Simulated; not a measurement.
# La2Fe2Ge6, PBE: a self-consistent calculation at fixed positions

Program: an electronic-structure code (development build), plane waves with its own PAW datasets. The cell is strained, with displaced atoms. It was generated, and needn't be a real material.

## Input

Lengths are in Å, energies in eV and positions fractional. Keys for the starting density, mixing and convergence are left out.

```yaml
crystal:
  lattice:
    - [-2.193947, 2.194287, 5.015426]
    - [4.360718, 0.00209, -0.012813]
    - [2.198128, 6.584883, -5.01448]
  atoms:
    - { symbol: La, position: [0.995162, 0.994908, 0.997997] }
    - { symbol: La, position: [0.502366, 0.001084, 0.502573] }
    - { symbol: Fe, position: [0.497284, 0.667171, 0.170314], spin: 4.0 }
    - { symbol: Fe, position: [0.015659, 0.686675, 0.672574], spin: 4.0 }
    - { symbol: Ge, position: [0.156305, 0.433585, 0.285821] }
    - { symbol: Ge, position: [0.661578, 0.433077, 0.792312] }
    - { symbol: Ge, position: [0.138259, 0.26467, 0.617462] }
    - { symbol: Ge, position: [0.624242, 0.257358, 0.121229] }
    - { symbol: Ge, position: [0.383833, 0.747799, 0.878898] }
    - { symbol: Ge, position: [0.884626, 0.75462, 0.376787] }
kpoints:
  mp_grid: { grid: [4, 5, 3], shift: [0.0, 0.5, 0.0] }
magnetization:
  spin_polarized: true
scf:
  occupations: { method: fermi_dirac }
hamiltonian:
  pseudopotentials: { kind: paw }
  xc: pbe
basis:
  ecutwfc: 420
```

## Result

- Free energy: -47236.3144 eV per cell, -4723.6314 eV per atom (its zero depends on the PAW datasets)
- Energy extrapolated to zero smearing: -47236.2227 eV per cell
- Valence electrons: 138
- k-points at the start of the run: 31
- Spin: collinear, with every site's spin moment under 0.01 μB

Electrons near each atom are the smooth valence density's integral over a sphere (radii in Å: La 1.40, Fe 1.40, Ge 1.40). The spheres may overlap, only waves up to 11 Å⁻¹ are summed, and the values aren't ionic charges.

| Atom | Electrons |
|---|---|
| La 1 | 8.29 |
| La 2 | 8.28 |
| Fe 3 | 16.10 |
| Fe 4 | 16.07 |
| Ge 5 | 13.00 |
| Ge 6 | 12.96 |
| Ge 7 | 13.03 |
| Ge 8 | 13.03 |
| Ge 9 | 13.05 |
| Ge 10 | 12.99 |

Long-wave Fourier components of the smooth valence density, as its integral over the cell times exp(-iG·r), in electrons:

| h k l | d, Å | Re | Im |
|---|---|---|---|
| 0 0 1 | 8.040 | 0.62 | -0.11 |
| 1 0 0 | 5.316 | -0.48 | -1.86 |
| 1 0 -1 | 5.009 | -31.0 | -3.84 |
| 1 0 1 | 4.021 | -22.3 | 16.8 |
| 0 0 2 | 4.020 | -19.9 | -11.6 |
| 1 -1 -1 | 4.007 | -22.4 | 13.5 |
| 0 1 0 | 3.990 | -21.5 | 14.8 |
| 1 -1 0 | 3.836 | 0.34 | -0.11 |
| 0 1 1 | 3.831 | -1.93 | 0.96 |
| 1 0 -2 | 3.645 | 1.88 | -0.40 |
| 1 -1 -2 | 3.380 | 0.35 | 0.46 |
| 0 1 -1 | 3.362 | -0.26 | -0.70 |
| 0 1 2 | 3.095 | 11.8 | -3.43 |
| 1 -1 1 | 3.092 | 12.0 | -1.96 |

This state isn't known to be the ground state.
